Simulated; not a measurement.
# Yb2Ge4Al4, PBE +U: a self-consistent calculation at fixed positions

Program: an electronic-structure code (development build), plane waves with its own PAW datasets. The cell matches entry 8101261 of the Crystallography Open Database, at 0.977 times its volume per atom.

## Input

Lengths are in Å, energies in eV and positions fractional. Keys for the starting density, mixing and convergence are left out.

```yaml
crystal:
  lattice:
    - [4.14638539, 0.0, 7.00010743]
    - [-2.0731927, 3.59087155, 0.0]
    - [4.14638539, 0.0, -7.00010743]
  atoms:
    - { symbol: Yb, position: [0.0, 0.0, 0.0] }
    - { symbol: Yb, position: [0.5, 0.0, 0.5] }
    - { symbol: Ge, position: [0.03742, 0.6667, 0.29588] }
    - { symbol: Ge, position: [0.53742, 0.6667, 0.79588] }
    - { symbol: Ge, position: [0.46258, 0.3333, 0.20412] }
    - { symbol: Ge, position: [0.96258, 0.3333, 0.70412] }
    - { symbol: Al, position: [0.35065, 0.6667, 0.98265] }
    - { symbol: Al, position: [0.85065, 0.6667, 0.48265] }
    - { symbol: Al, position: [0.14935, 0.3333, 0.51735] }
    - { symbol: Al, position: [0.64935, 0.3333, 0.01735] }
kpoints:
  mp_grid: { grid: [3, 5, 3], shift: [0.0, 0.5, 0.0] }
magnetization:
  spin_polarized: true
scf:
  occupations: { method: gaussian, width: 0.0784 }
hamiltonian:
  pseudopotentials: { kind: paw }
  xc: pbe
  hubbard:
    projectors: all-electron-ortho-atomic
    sites: [{ species: Yb, l: f, u_eff: 2.39 }]
basis:
  ecutwfc: 420
```

## Result

- Free energy: -46923.4756 eV per cell, -4692.3476 eV per atom (its zero depends on the PAW datasets)
- Energy extrapolated to zero smearing: -46923.4738 eV per cell
- Valence electrons: 116
- k-points at the start of the run: 23
- Spin: collinear, with every site's spin moment under 0.01 μB

Electrons near each atom are the smooth valence density's integral over a sphere (radii in Å: Yb 1.40, Ge 1.40, Al 1.40). The spheres may overlap, only waves up to 11 Å⁻¹ are summed, and the values aren't ionic charges.

| Atom | Electrons |
|---|---|
| Yb 1 | 22.11 |
| Yb 2 | 22.11 |
| Ge 3 | 13.26 |
| Ge 4 | 13.26 |
| Ge 5 | 13.26 |
| Ge 6 | 13.26 |
| Al 7 | 2.23 |
| Al 8 | 2.23 |
| Al 9 | 2.23 |
| Al 10 | 2.23 |

Long-wave Fourier components of the smooth valence density, as its integral over the cell times exp(-iG·r), in electrons:

| h k l | d, Å | Re | Im |
|---|---|---|---|
| 1 0 -1 | 7.000 | 35.3 | 0.00 |
| 1 -1 1 | 3.591 | 12.9 | 0.00 |
| 1 0 1 | 3.591 | 13.0 | 0.00 |
| 0 1 0 | 3.591 | 13.0 | 0.00 |
| 2 0 -2 | 3.500 | -6.62 | 0.00 |
| 0 1 -2 | 3.195 | 69.4 | 0.00 |
| 2 -1 0 | 3.195 | 2.78 | 0.00 |
| 0 0 2 | 3.195 | 2.77 | 0.00 |
| 2 0 0 | 3.195 | 69.4 | 0.00 |
| 1 1 -1 | 3.195 | 2.78 | 0.00 |
| 1 -1 -1 | 3.195 | 69.4 | 0.00 |
| 1 1 -3 | 2.506 | 43.8 | 0.00 |
| 3 -1 -1 | 2.506 | 49.3 | 0.00 |
| 1 0 -3 | 2.506 | 49.3 | 0.00 |

This state isn't known to be the ground state.
